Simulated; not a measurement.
# ScRh3Pd, a composed functional: a self-consistent calculation at fixed positions

Program: an electronic-structure code (development build), plane waves with its own PAW datasets. The cell is a known structure type with other elements put in, at an estimated volume. It was generated, and needn't be a real material.

## Input

Lengths are in Å, energies in eV and positions fractional. Keys for the starting density, mixing and convergence are left out.

```yaml
crystal:
  lattice:
    - [4.20835901, 0.0, 0.0]
    - [0.0, 4.20835901, 0.0]
    - [0.0, 0.0, 4.20835901]
  atoms:
    - { symbol: Sc, position: [0.0, 0.0, 0.0] }
    - { symbol: Rh, position: [0.0, 0.5, 0.5], spin: 1.0 }
    - { symbol: Rh, position: [0.5, 0.0, 0.5], spin: 1.0 }
    - { symbol: Rh, position: [0.5, 0.5, 0.0], spin: 1.0 }
    - { symbol: Pd, position: [0.5, 0.5, 0.5], spin: 1.0 }
kpoints:
  mp_grid: { grid: [4, 4, 4], shift: [0, 0, 0] }
magnetization:
  spin_polarized: true
scf:
  occupations: { method: methfessel_paxton, width: 0.1656 }
hamiltonian:
  pseudopotentials: { kind: paw }
  xc:
    exchange: hjs_pbesol
    correlation: pbesol
    exx: { coeff: 0.209, omega: 0.187 }
basis:
  ecutwfc: 420
```

## Result

- Free energy: -28096.6740 eV per cell, -5619.3348 eV per atom (its zero depends on the PAW datasets)
- Energy extrapolated to zero smearing: -28096.6757 eV per cell
- Valence electrons: 80
- k-points at the start of the run: 10
- Spin: collinear
- Total spin moment of the cell: about 2.5 μB

Electrons near each atom are the smooth valence density's integral over a sphere (radii in Å: Sc 1.40, Rh 1.40, Pd 1.40). The spheres may overlap, only waves up to 11 Å⁻¹ are summed, and the values aren't ionic charges. The spin moments are the program's own, from other spheres that don't overlap.

| Atom | Electrons | Spin moment, μB |
|---|---|---|
| Sc 1 | 9.38 | 0.07 |
| Rh 2 | 17.17 | 0.46 |
| Rh 3 | 17.17 | 0.46 |
| Rh 4 | 17.17 | 0.46 |
| Pd 5 | 20.06 | 0.71 |

Long-wave Fourier components of the smooth valence density, as its integral over the cell times exp(-iG·r), in electrons:

| h k l | d, Å | Re | Im |
|---|---|---|---|
| 0 0 1 | 4.208 | -19.6 | 0.00 |
| 0 1 0 | 4.208 | -19.6 | 0.00 |
| 1 0 0 | 4.208 | -19.6 | 0.00 |
| 0 1 1 | 2.976 | 6.93 | 0.00 |
| 0 1 -1 | 2.976 | 6.93 | 0.00 |
| 1 0 1 | 2.976 | 6.93 | 0.00 |
| 1 0 -1 | 2.976 | 6.93 | 0.00 |
| 1 1 0 | 2.976 | 6.93 | 0.00 |
| 1 -1 0 | 2.976 | 6.93 | 0.00 |
| 1 1 1 | 2.430 | 21.7 | 0.00 |
| 1 1 -1 | 2.430 | 21.7 | 0.00 |
| 1 -1 1 | 2.430 | 21.7 | 0.00 |
| 1 -1 -1 | 2.430 | 21.7 | 0.00 |
| 0 0 2 | 2.104 | 33.9 | 0.00 |

This state isn't known to be the ground state.
